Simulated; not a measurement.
# F4V2, r2SCAN: a self-consistent calculation at fixed positions

Program: an electronic-structure code (development build), plane waves with its own PAW datasets. The cell matches entry 1536149 of the Crystallography Open Database, at 0.999 times its volume per atom.

## Input

Lengths are in Å, energies in eV and positions fractional. Keys for the starting density, mixing and convergence are left out.

```yaml
crystal:
  lattice:
    - [4.80186941, 0.0, 0.0]
    - [0.0, 4.80186941, 0.0]
    - [0.0, 0.0, 3.2342385]
  atoms:
    - { symbol: F, position: [0.305, 0.305, 0.0] }
    - { symbol: F, position: [0.195, 0.805, 0.5] }
    - { symbol: F, position: [0.695, 0.695, 0.0] }
    - { symbol: F, position: [0.805, 0.195, 0.5] }
    - { symbol: V, position: [0.0, 0.0, 0.0] }
    - { symbol: V, position: [0.5, 0.5, 0.5] }
kpoints:
  mp_grid: { grid: [4, 4, 6], shift: [0.0, 0.0, 0.0] }
magnetization:
  spin_polarized: true
scf:
  occupations: { method: fermi_dirac }
hamiltonian:
  pseudopotentials: { kind: paw }
  xc: r2scan
basis:
  ecutwfc: 500
```

## Result

- Free energy: -9079.7912 eV per cell, -1513.2985 eV per atom (its zero depends on the PAW datasets)
- Energy extrapolated to zero smearing: -9079.7912 eV per cell
- Valence electrons: 54
- k-points at the start of the run: 24
- Spin: collinear
- Total spin moment of the cell: about 6.0 μB

Electrons near each atom are the smooth valence density's integral over a sphere (radii in Å: F 0.96, V 1.40). The spheres may overlap, only waves up to 11 Å⁻¹ are summed, and the values aren't ionic charges. The spin moments are the program's own, from other spheres that don't overlap.

| Atom | Electrons | Spin moment, μB |
|---|---|---|
| F 1 | 6.78 | 0.03 |
| F 2 | 6.78 | 0.03 |
| F 3 | 6.78 | 0.03 |
| F 4 | 6.78 | 0.03 |
| V 5 | 12.23 | 2.27 |
| V 6 | 12.23 | 2.27 |

Long-wave Fourier components of the smooth valence density, as its integral over the cell times exp(-iG·r), in electrons:

| h k l | d, Å | Re | Im |
|---|---|---|---|
| 1 1 0 | 3.395 | 20.7 | 0.00 |
| 1 -1 0 | 3.395 | 20.7 | 0.00 |
| 0 1 1 | 2.683 | 8.54 | 0.00 |
| 0 1 -1 | 2.683 | 8.54 | 0.00 |
| 1 0 1 | 2.683 | 8.54 | 0.00 |
| 1 0 -1 | 2.683 | 8.54 | 0.00 |
| 0 2 0 | 2.401 | -0.45 | 0.00 |
| 2 0 0 | 2.401 | -0.45 | 0.00 |
| 1 1 1 | 2.342 | -16.5 | 0.00 |
| 1 1 -1 | 2.342 | -16.5 | 0.00 |
| 1 -1 1 | 2.342 | 16.5 | 0.00 |
| 1 -1 -1 | 2.342 | 16.5 | 0.00 |
| 1 2 0 | 2.147 | 10.4 | 0.00 |
| 1 -2 0 | 2.147 | -10.4 | 0.00 |

This state isn't known to be the ground state.
